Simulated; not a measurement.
# Ce2Sn2Au2, PBE +U: a self-consistent calculation at fixed positions

Program: an electronic-structure code (development build), plane waves with its own PAW datasets. The cell is strained, with displaced atoms. It was generated, and needn't be a real material.

## Input

Lengths are in Å, energies in eV and positions fractional. Keys for the starting density, mixing and convergence are left out.

```yaml
crystal:
  lattice:
    - [2.334598, 4.326528, 0.091703]
    - [-2.299953, 4.306526, 0.130767]
    - [-0.063765, 0.209661, 7.782445]
  atoms:
    - { symbol: Ce, position: [0.979137, 0.034282, 0.976869] }
    - { symbol: Ce, position: [0.054927, 0.9571, 0.52178] }
    - { symbol: Sn, position: [0.705871, 0.609792, 0.819135] }
    - { symbol: Sn, position: [0.453997, 0.228763, 0.293913] }
    - { symbol: Au, position: [0.680067, 0.629194, 0.18819] }
    - { symbol: Au, position: [0.366072, 0.350458, 0.730975] }
kpoints:
  mp_grid: { grid: [5, 5, 3], shift: [0.0, 0.5, 0.0] }
magnetization:
  spin_polarized: true
scf:
  occupations: { method: fermi_dirac }
hamiltonian:
  pseudopotentials: { kind: paw }
  xc: pbe
  hubbard:
    projectors: all-electron-ortho-atomic
    sites: [{ species: Ce, l: f, u: 4.93, j: 0.66 }]
basis:
  ecutwfc: 420
```

## Result

- Free energy: -51499.6242 eV per cell, -8583.2707 eV per atom (its zero depends on the PAW datasets)
- Energy extrapolated to zero smearing: -51499.5985 eV per cell
- Valence electrons: 90
- k-points at the start of the run: 38
- Spin: collinear
- Total spin moment of the cell: about 2.1 μB

Electrons near each atom are the smooth valence density's integral over a sphere (radii in Å: Ce 1.40, Sn 1.40, Au 1.40). The spheres may overlap, only waves up to 11 Å⁻¹ are summed, and the values aren't ionic charges. The spin moments are the program's own, from other spheres that don't overlap.

| Atom | Electrons | Spin moment, μB |
|---|---|---|
| Ce 1 | 9.46 | 0.95 |
| Ce 2 | 9.29 | 0.99 |
| Sn 3 | 12.53 | -0.01 |
| Sn 4 | 12.34 | -0.01 |
| Au 5 | 17.90 | 0.00 |
| Au 6 | 17.92 | 0.00 |

Long-wave Fourier components of the smooth valence density, as the integral over the cell of the density times exp(-iG·r), in electrons:

| h k l | d, Å | Re | Im |
|---|---|---|---|
| 0 0 1 | 7.774 | 6.47 | 3.30 |
| 1 1 0 | 4.312 | -2.63 | -0.50 |
| 1 0 0 | 4.097 | -15.1 | 7.81 |
| 0 1 0 | 4.067 | -11.8 | -4.49 |
| 0 0 2 | 3.887 | -26.1 | -0.36 |
| 1 1 1 | 3.858 | -10.9 | -9.00 |
| 1 1 -1 | 3.689 | 6.56 | -16.4 |
| 0 1 1 | 3.664 | -0.52 | 1.79 |
| 1 0 1 | 3.640 | 11.3 | 17.6 |
| 1 0 -1 | 3.610 | -10.0 | 8.81 |
| 0 1 -1 | 3.546 | -11.2 | 12.6 |
| 1 1 2 | 2.966 | 15.7 | -6.09 |
| 0 1 2 | 2.867 | 27.2 | 9.51 |
| 1 0 2 | 2.834 | 25.7 | -3.19 |

This state isn't known to be the ground state. An open f shell has many self-consistent states, and a run often ends in a higher one.
